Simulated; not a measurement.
# B3SrHf, PBE0: a self-consistent calculation at fixed positions

Program: an electronic-structure code (development build), plane waves with its own PAW datasets. The cell is a known structure type with other elements put in, at an estimated volume. It was generated, and needn't be a real material.

## Input

Lengths are in Å, energies in eV and positions fractional. Keys for the starting density, mixing and convergence are left out.

```yaml
crystal:
  lattice:
    - [4.110735, 0.0, 0.0]
    - [0.0, 4.110735, 0.0]
    - [0.0, 0.0, 4.110735]
  atoms:
    - { symbol: B, position: [0.5, 0.0, 0.0] }
    - { symbol: B, position: [0.0, 0.5, 0.0] }
    - { symbol: B, position: [0.0, 0.0, 0.5] }
    - { symbol: Sr, position: [0.5, 0.5, 0.5] }
    - { symbol: Hf, position: [0.0, 0.0, 0.0] }
kpoints:
  mp_grid: { grid: [3, 3, 3], shift: [0, 0, 0] }
magnetization:
  spin_polarized: false
scf:
  occupations: { method: fermi_dirac }
hamiltonian:
  pseudopotentials: { kind: paw }
  xc: pbe0
basis:
  ecutwfc: 420
```

## Result

The hybrid ran on the mesh above. Its free energy and density were then corrected to a 5×5×5 mesh, by adding the change that a PBE run showed between the two meshes.

- Free energy: -19726.8178 eV per cell, -3945.3636 eV per atom (its zero depends on the PAW datasets)
- Valence electrons: 45
- k-points at the start of the run: 4
- Spin: not polarised

Electrons near each atom are the smooth valence density's integral over a sphere (radii in Å: B 1.15, Sr 1.40, Hf 1.40). The spheres may overlap, only waves up to 11 Å⁻¹ are summed, and the values aren't ionic charges.

| Atom | Electrons |
|---|---|
| B 1 | 2.84 |
| B 2 | 2.84 |
| B 3 | 2.84 |
| Sr 4 | 8.20 |
| Hf 5 | 25.48 |

Long-wave Fourier components of the smooth valence density, as its integral over the cell times exp(-iG·r), in electrons:

| h k l | d, Å | Re | Im |
|---|---|---|---|
| 0 0 1 | 4.111 | 16.4 | 0.00 |
| 0 1 0 | 4.111 | 16.4 | 0.00 |
| 1 0 0 | 4.111 | 16.4 | 0.00 |
| 0 1 1 | 2.907 | 20.4 | 0.00 |
| 0 1 -1 | 2.907 | 20.4 | 0.00 |
| 1 0 1 | 2.907 | 20.4 | 0.00 |
| 1 0 -1 | 2.907 | 20.4 | 0.00 |
| 1 1 0 | 2.907 | 20.4 | 0.00 |
| 1 -1 0 | 2.907 | 20.4 | 0.00 |
| 1 1 1 | 2.373 | 8.83 | 0.00 |
| 1 1 -1 | 2.373 | 8.83 | 0.00 |
| 1 -1 1 | 2.373 | 8.83 | 0.00 |
| 1 -1 -1 | 2.373 | 8.83 | 0.00 |
| 0 0 2 | 2.055 | 16.5 | 0.00 |

This state isn't known to be the ground state.
